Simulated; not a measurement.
# Bi2Na2F12, r2SCAN: a self-consistent calculation at fixed positions

Program: an electronic-structure code (development build), plane waves with its own PAW datasets. The cell is a slab in vacuum. It was generated, and needn't be a real material.

## Input

Lengths are in Å, energies in eV and positions fractional. Keys for the starting density, mixing and convergence are left out.

```yaml
crystal:
  lattice:
    - [5.544035, 0.0, 0.0]
    - [0.160498, -6.206846, 0.0]
    - [0.0, 0.0, 24.67266941]
  atoms:
    - { symbol: Bi, position: [0.958156, 0.962057, 0.34451076] }
    - { symbol: Bi, position: [0.485064, 0.53846, 0.51416433] }
    - { symbol: Na, position: [0.464652, 0.470047, 0.34562213] }
    - { symbol: Na, position: [0.984217, 0.036044, 0.51441802] }
    - { symbol: F, position: [0.246364, 0.109793, 0.38037022] }
    - { symbol: F, position: [0.778253, 0.682436, 0.55021979] }
    - { symbol: F, position: [0.791456, 0.022435, 0.41557426] }
    - { symbol: F, position: [0.302429, 0.594443, 0.58710931] }
    - { symbol: F, position: [0.369424, 0.844691, 0.48778597] }
    - { symbol: F, position: [0.900133, 0.406829, 0.65548924] }
    - { symbol: F, position: [0.191257, 0.389064, 0.47773006] }
    - { symbol: F, position: [0.701849, 0.969349, 0.64535688] }
    - { symbol: F, position: [0.659794, 0.480151, 0.44154184] }
    - { symbol: F, position: [0.178361, 0.048339, 0.6102842] }
    - { symbol: F, position: [0.067578, 0.650192, 0.37073412] }
    - { symbol: F, position: [0.591622, 0.227229, 0.54071783] }
kpoints:
  mp_grid: { grid: [3, 3, 1], shift: [0.5, 0.0, 0.0] }
magnetization:
  spin_polarized: false
scf:
  occupations: { method: fermi_dirac }
  lower_state_search: "off"
hamiltonian:
  pseudopotentials: { kind: paw }
  xc: r2scan
efield:
  axis: 3
  dipole_correction: true
  amplitude: 0.006
basis:
  ecutwfc: 500
```

## Result

- Free energy: -37504.0217 eV per cell, -2344.0014 eV per atom (its zero depends on the PAW datasets)
- Energy extrapolated to zero smearing: -37503.6962 eV per cell
- Valence electrons: 132
- k-points at the start of the run: 5
- Spin: not polarised

Electrons near each atom are the smooth valence density's integral over a sphere (radii in Å: Bi 1.40, Na 1.40, F 0.96). The spheres may overlap, only waves up to 11 Å⁻¹ are summed, and the values aren't ionic charges.

| Atom | Electrons |
|---|---|
| Bi 1 | 12.82 |
| Bi 2 | 12.82 |
| Na 3 | 8.08 |
| Na 4 | 8.10 |
| F 5 | 6.68 |
| F 6 | 6.64 |
| F 7 | 6.69 |
| F 8 | 6.59 |
| F 9 | 6.68 |
| F 10 | 6.28 |
| F 11 | 6.68 |
| F 12 | 6.29 |
| F 13 | 6.70 |
| F 14 | 6.36 |
| F 15 | 6.68 |
| F 16 | 6.64 |

Long-wave Fourier components of the smooth valence density, as its integral over the cell times exp(-iG·r), in electrons:

| h k l | d, Å | Re | Im |
|---|---|---|---|
| 0 0 1 | 24.673 | -106 | -11.2 |
| 0 0 2 | 12.336 | 48.1 | 11.1 |
| 0 0 3 | 8.224 | 1.71 | 0.88 |
| 0 1 0 | 6.207 | -0.09 | 1.95 |
| 0 0 4 | 6.168 | -15.0 | -14.7 |
| 0 1 1 | 6.019 | 5.40 | -5.64 |
| 0 1 -1 | 6.019 | 0.87 | 1.87 |
| 0 1 2 | 5.545 | -10.7 | 6.04 |
| 0 1 -2 | 5.545 | -8.89 | -2.74 |
| 1 0 0 | 5.542 | 1.82 | 0.49 |
| 1 0 1 | 5.407 | -1.81 | -4.09 |
| 1 0 -1 | 5.407 | 8.87 | 5.82 |
| 1 0 2 | 5.055 | -9.76 | 3.99 |
| 1 0 -2 | 5.055 | -19.7 | -10.1 |

This state isn't known to be the ground state.
